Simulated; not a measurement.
# InSn3Er4Ni4, BLYP: a self-consistent calculation at fixed positions

Program: an electronic-structure code (development build), plane waves with its own PAW datasets. The cell is a crystal's, with a point defect. It was generated, and needn't be a real material.

## Input

Lengths are in Å, energies in eV and positions fractional. Keys for the starting density, mixing and convergence are left out.

```yaml
crystal:
  lattice:
    - [6.999648, 0.022345, -0.010779]
    - [0.014093, 4.39113, -0.047484]
    - [-0.011708, -0.081773, 7.614334]
  atoms:
    - { symbol: In, position: [0.295386, 0.240301, 0.424023] }
    - { symbol: Sn, position: [0.203165, 0.7422, 0.904506] }
    - { symbol: Sn, position: [0.802155, 0.259311, 0.094076] }
    - { symbol: Sn, position: [0.706515, 0.750422, 0.592773] }
    - { symbol: Er, position: [0.016673, 0.282892, 0.689957] }
    - { symbol: Er, position: [0.486332, 0.742104, 0.198883] }
    - { symbol: Er, position: [0.503909, 0.257434, 0.795524] }
    - { symbol: Er, position: [0.013463, 0.740393, 0.30925] }
    - { symbol: Ni, position: [0.205805, 0.259417, 0.085493] }
    - { symbol: Ni, position: [0.307178, 0.761404, 0.588652] }
    - { symbol: Ni, position: [0.685626, 0.25948, 0.40008] }
    - { symbol: Ni, position: [0.785508, 0.753472, 0.907754] }
kpoints:
  mp_grid: { grid: [3, 4, 3], shift: [0.5, 0.0, 0.0] }
magnetization:
  spin_polarized: false
scf:
  occupations: { method: fermi_dirac }
  lower_state_search: "off"
hamiltonian:
  pseudopotentials: { kind: paw }
  xc: blyp
basis:
  ecutwfc: 420
```

## Result

- Free energy: -95568.2680 eV per cell, -7964.0223 eV per atom (its zero depends on the PAW datasets)
- Energy extrapolated to zero smearing: -95567.1484 eV per cell
- Valence electrons: 215
- k-points at the start of the run: 19
- Spin: not polarised

Electrons near each atom are the smooth valence density's integral over a sphere (radii in Å: In 1.40, Sn 1.40, Er 1.40, Ni 1.38). The spheres may overlap, only waves up to 11 Å⁻¹ are summed, and the values aren't ionic charges.

| Atom | Electrons |
|---|---|
| In 1 | 11.87 |
| Sn 2 | 12.58 |
| Sn 3 | 12.55 |
| Sn 4 | 12.58 |
| Er 5 | 20.16 |
| Er 6 | 20.10 |
| Er 7 | 20.13 |
| Er 8 | 20.10 |
| Ni 9 | 17.68 |
| Ni 10 | 17.80 |
| Ni 11 | 17.71 |
| Ni 12 | 17.71 |

Long-wave Fourier components of the smooth valence density, as its integral over the cell times exp(-iG·r), in electrons:

| h k l | d, Å | Re | Im |
|---|---|---|---|
| 0 0 1 | 7.613 | -2.13 | 1.45 |
| 1 0 0 | 7.000 | -3.36 | -4.32 |
| 1 0 -1 | 5.160 | 3.16 | 1.80 |
| 1 0 1 | 5.145 | 3.14 | 1.00 |
| 0 1 0 | 4.390 | -7.33 | 1.14 |
| 0 1 -1 | 3.839 | -9.95 | 0.10 |
| 0 0 2 | 3.807 | -10.8 | -1.26 |
| 0 1 1 | 3.768 | 7.98 | -1.22 |
| 1 1 0 | 3.730 | -2.73 | -0.88 |
| 1 -1 0 | 3.709 | -4.18 | -0.62 |
| 2 0 0 | 3.500 | -14.2 | -6.12 |
| 1 1 -1 | 3.376 | -14.7 | 8.92 |
| 1 -1 1 | 3.356 | 17.3 | 8.12 |
| 1 0 -2 | 3.348 | 22.3 | -0.47 |

This state isn't known to be the ground state.
